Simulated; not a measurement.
# Si2Cr2, a composed functional: a self-consistent calculation at fixed positions

Program: an electronic-structure code (development build), plane waves with its own PAW datasets. The cell is a known structure type with other elements put in, at an estimated volume. It was generated, and needn't be a real material.

## Input

Lengths are in Å, energies in eV and positions fractional. Keys for the starting density, mixing and convergence are left out.

```yaml
crystal:
  lattice:
    - [-3.437976, 0.0, 0.0]
    - [0.0, -4.035885, 0.0]
    - [0.0, 2.017942, 4.745902]
  atoms:
    - { symbol: Si, position: [0.75, 0.07, 0.14] }
    - { symbol: Si, position: [0.25, 0.93, 0.86] }
    - { symbol: Cr, position: [0.75, 0.36, 0.72] }
    - { symbol: Cr, position: [0.25, 0.64, 0.28] }
kpoints:
  mp_grid: { grid: [3, 3, 3], shift: [0, 0, 0] }
magnetization:
  spin_polarized: false
scf:
  occupations: { method: fermi_dirac }
hamiltonian:
  pseudopotentials: { kind: paw }
  xc: { exchange: pbe, correlation: pbe, exx: { coeff: 0.354 } }
basis:
  ecutwfc: 420
```

## Result

The hybrid ran on the mesh above. Its free energy and density were then corrected to a 5×5×4 mesh, by adding the change that a PBE run showed between the two meshes.

- Free energy: -8019.9313 eV per cell, -2004.9828 eV per atom (its zero depends on the PAW datasets)
- Valence electrons: 36
- k-points at the start of the run: 8
- Spin: not polarised

Electrons near each atom are the smooth valence density's integral over a sphere (radii in Å: Si 1.40, Cr 1.40). The spheres may overlap, only waves up to 11 Å⁻¹ are summed, and the values aren't ionic charges.

| Atom | Electrons |
|---|---|
| Si 1 | 3.73 |
| Si 2 | 3.73 |
| Cr 3 | 12.98 |
| Cr 4 | 12.98 |

Long-wave Fourier components of the smooth valence density, as the integral over the cell of the density times exp(-iG·r), in electrons:

| h k l | d, Å | Re | Im |
|---|---|---|---|
| 0 0 1 | 4.746 | -1.31 | 0.00 |
| 0 1 0 | 3.714 | -10.3 | 0.00 |
| 0 1 -1 | 3.714 | -10.3 | 0.00 |
| 1 0 1 | 2.784 | -16.2 | 0.00 |
| 1 0 -1 | 2.784 | 16.2 | 0.00 |
| 1 1 0 | 2.523 | 13.0 | 0.00 |
| 1 1 -1 | 2.523 | -13.0 | 0.00 |
| 1 -1 0 | 2.523 | -13.0 | 0.00 |
| 1 -1 1 | 2.523 | 13.0 | 0.00 |
| 0 1 1 | 2.490 | 14.4 | 0.00 |
| 0 1 -2 | 2.490 | 14.4 | 0.00 |
| 0 0 2 | 2.373 | -14.5 | 0.00 |
| 0 2 -1 | 2.018 | 13.1 | 0.00 |
| 1 1 1 | 2.017 | 6.45 | 0.00 |

This state isn't known to be the ground state. Spin polarisation was switched off, and a magnetic state may lie much lower.
